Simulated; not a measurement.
# B4Y2Co6, r2SCAN: a self-consistent calculation at fixed positions

Program: an electronic-structure code (development build), plane waves with its own PAW datasets. The cell is strained, with displaced atoms. It was generated, and needn't be a real material.

## Input

Lengths are in Å, energies in eV and positions fractional. Keys for the starting density, mixing and convergence are left out.

```yaml
crystal:
  lattice:
    - [5.098786, -0.016812, -0.089585]
    - [-2.618028, 4.273277, 3.222974]
    - [2.509877, -4.234381, 3.077583]
  atoms:
    - { symbol: B, position: [0.338566, 0.837343, 0.165434] }
    - { symbol: B, position: [0.317949, 0.33476, 0.67013] }
    - { symbol: B, position: [0.669322, 0.677344, 0.33393] }
    - { symbol: B, position: [0.665467, 0.178146, 0.85017] }
    - { symbol: "Y", position: [0.003159, 0.989932, 0.999479] }
    - { symbol: "Y", position: [0.999336, 0.499881, 0.49751] }
    - { symbol: Co, position: [0.488568, 0.261967, 0.259427] }
    - { symbol: Co, position: [0.503084, 0.75386, 0.760026] }
    - { symbol: Co, position: [0.49936, 0.51321, 0.010402] }
    - { symbol: Co, position: [0.50156, 0.002517, 0.502417] }
    - { symbol: Co, position: [0.012683, 0.494373, 0.987148] }
    - { symbol: Co, position: [0.999909, 0.99736, 0.50199] }
kpoints:
  mp_grid: { grid: [4, 4, 4], shift: [0.0, 0.5, 0.0] }
magnetization:
  spin_polarized: false
scf:
  occupations: { method: cold, width: 0.1469 }
  lower_state_search: "off"
hamiltonian:
  pseudopotentials: { kind: paw }
  xc: r2scan
basis:
  ecutwfc: 500
```

## Result

- Free energy: -39138.8289 eV per cell, -3261.5691 eV per atom (its zero depends on the PAW datasets)
- Energy extrapolated to zero smearing: -39138.8336 eV per cell
- Valence electrons: 136
- k-points at the start of the run: 32
- Spin: not polarised

Electrons near each atom are the smooth valence density's integral over a sphere (radii in Å: B 1.15, Y 1.40, Co 1.39). The spheres may overlap, only waves up to 11 Å⁻¹ are summed, and the values aren't ionic charges.

| Atom | Electrons |
|---|---|
| B 1 | 2.90 |
| B 2 | 2.92 |
| B 3 | 2.89 |
| B 4 | 2.87 |
| Y 5 | 8.98 |
| Y 6 | 8.97 |
| Co 7 | 17.32 |
| Co 8 | 17.33 |
| Co 9 | 17.29 |
| Co 10 | 17.20 |
| Co 11 | 17.33 |
| Co 12 | 17.26 |

Long-wave Fourier components of the smooth valence density, as its integral over the cell times exp(-iG·r), in electrons:

| h k l | d, Å | Re | Im |
|---|---|---|---|
| 0 1 0 | 5.089 | -0.71 | 1.27 |
| 0 0 1 | 5.028 | 0.24 | 0.45 |
| 1 -1 1 | 4.382 | -18.6 | 0.09 |
| 1 0 0 | 4.357 | -18.4 | -2.02 |
| 0 1 -1 | 4.245 | -18.5 | 1.23 |
| 1 -1 0 | 4.030 | 2.05 | 2.29 |
| 1 0 1 | 3.896 | -1.32 | 0.85 |
| 0 1 1 | 3.149 | -60.4 | 3.65 |
| 1 -2 1 | 2.942 | 2.49 | -2.31 |
| 1 0 -1 | 2.904 | 0.62 | -2.97 |
| 1 1 0 | 2.875 | -0.72 | 0.22 |
| 1 -1 2 | 2.866 | -2.03 | -1.94 |
| 1 -2 0 | 2.602 | 29.8 | -2.31 |
| 0 2 -1 | 2.594 | -1.33 | -1.02 |

This state isn't known to be the ground state.
